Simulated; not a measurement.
# MnKRb2H6, r2SCAN: a self-consistent calculation at fixed positions

Program: an electronic-structure code (development build), plane waves with its own PAW datasets. The cell is a known structure type with other elements put in, at an estimated volume. It was generated, and needn't be a real material.

## Input

Lengths are in Å, energies in eV and positions fractional. Keys for the starting density, mixing and convergence are left out.

```yaml
crystal:
  lattice:
    - [0.0, 6.114496, 0.0]
    - [6.114496, 0.0, 0.0]
    - [3.057248, 3.057248, -4.333107]
  atoms:
    - { symbol: Mn, position: [0.0, 0.0, 0.0] }
    - { symbol: K, position: [0.5, 0.5, 0.0] }
    - { symbol: Rb, position: [0.75, 0.25, 0.5] }
    - { symbol: Rb, position: [0.25, 0.75, 0.5] }
    - { symbol: H, position: [0.261, 0.807, 0.0] }
    - { symbol: H, position: [0.807, 0.739, 0.0] }
    - { symbol: H, position: [0.739, 0.193, 0.0] }
    - { symbol: H, position: [0.193, 0.261, 0.0] }
    - { symbol: H, position: [0.214, 0.214, 0.572] }
    - { symbol: H, position: [0.786, 0.786, 0.428] }
kpoints:
  mp_grid: { grid: [4, 4, 4], shift: [0.0, 0.0, 0.5] }
magnetization:
  spin_polarized: false
scf:
  occupations: { method: gaussian, width: 0.1749 }
  lower_state_search: "off"
hamiltonian:
  pseudopotentials: { kind: paw }
  xc: r2scan
basis:
  ecutwfc: 500
```

## Result

- Free energy: -12096.9638 eV per cell, -1209.6964 eV per atom (its zero depends on the PAW datasets)
- Energy extrapolated to zero smearing: -12096.8308 eV per cell
- Valence electrons: 48
- k-points at the start of the run: 12
- Spin: not polarised

Electrons near each atom are the smooth valence density's integral over a sphere (radii in Å: Mn 1.40, K 1.40, Rb 1.40, H 0.66). The spheres may overlap, only waves up to 11 Å⁻¹ are summed, and the values aren't ionic charges.

| Atom | Electrons |
|---|---|
| Mn 1 | 14.09 |
| K 2 | 7.91 |
| Rb 3 | 7.47 |
| Rb 4 | 7.47 |
| H 5 | 0.62 |
| H 6 | 0.62 |
| H 7 | 0.62 |
| H 8 | 0.62 |
| H 9 | 0.64 |
| H 10 | 0.64 |

Long-wave Fourier components of the smooth valence density, as its integral over the cell times exp(-iG·r), in electrons:

| h k l | d, Å | Re | Im |
|---|---|---|---|
| 0 1 0 | 4.996 | 6.94 | 0.00 |
| 0 1 1 | 4.996 | 6.94 | 0.00 |
| 1 0 0 | 4.996 | 6.94 | 0.00 |
| 1 0 1 | 4.996 | 6.94 | 0.00 |
| 0 0 1 | 4.333 | 9.00 | 0.00 |
| 1 1 1 | 4.324 | 8.67 | 0.00 |
| 1 -1 0 | 4.324 | 8.67 | 0.00 |
| 1 1 0 | 3.061 | 22.6 | 0.00 |
| 1 1 2 | 3.061 | 22.6 | 0.00 |
| 1 -1 1 | 3.061 | 22.6 | 0.00 |
| 1 -1 -1 | 3.061 | 22.6 | 0.00 |
| 0 2 1 | 3.057 | 22.9 | 0.00 |
| 2 0 1 | 3.057 | 22.9 | 0.00 |
| 0 1 2 | 2.612 | 4.40 | 0.00 |

This state isn't known to be the ground state.
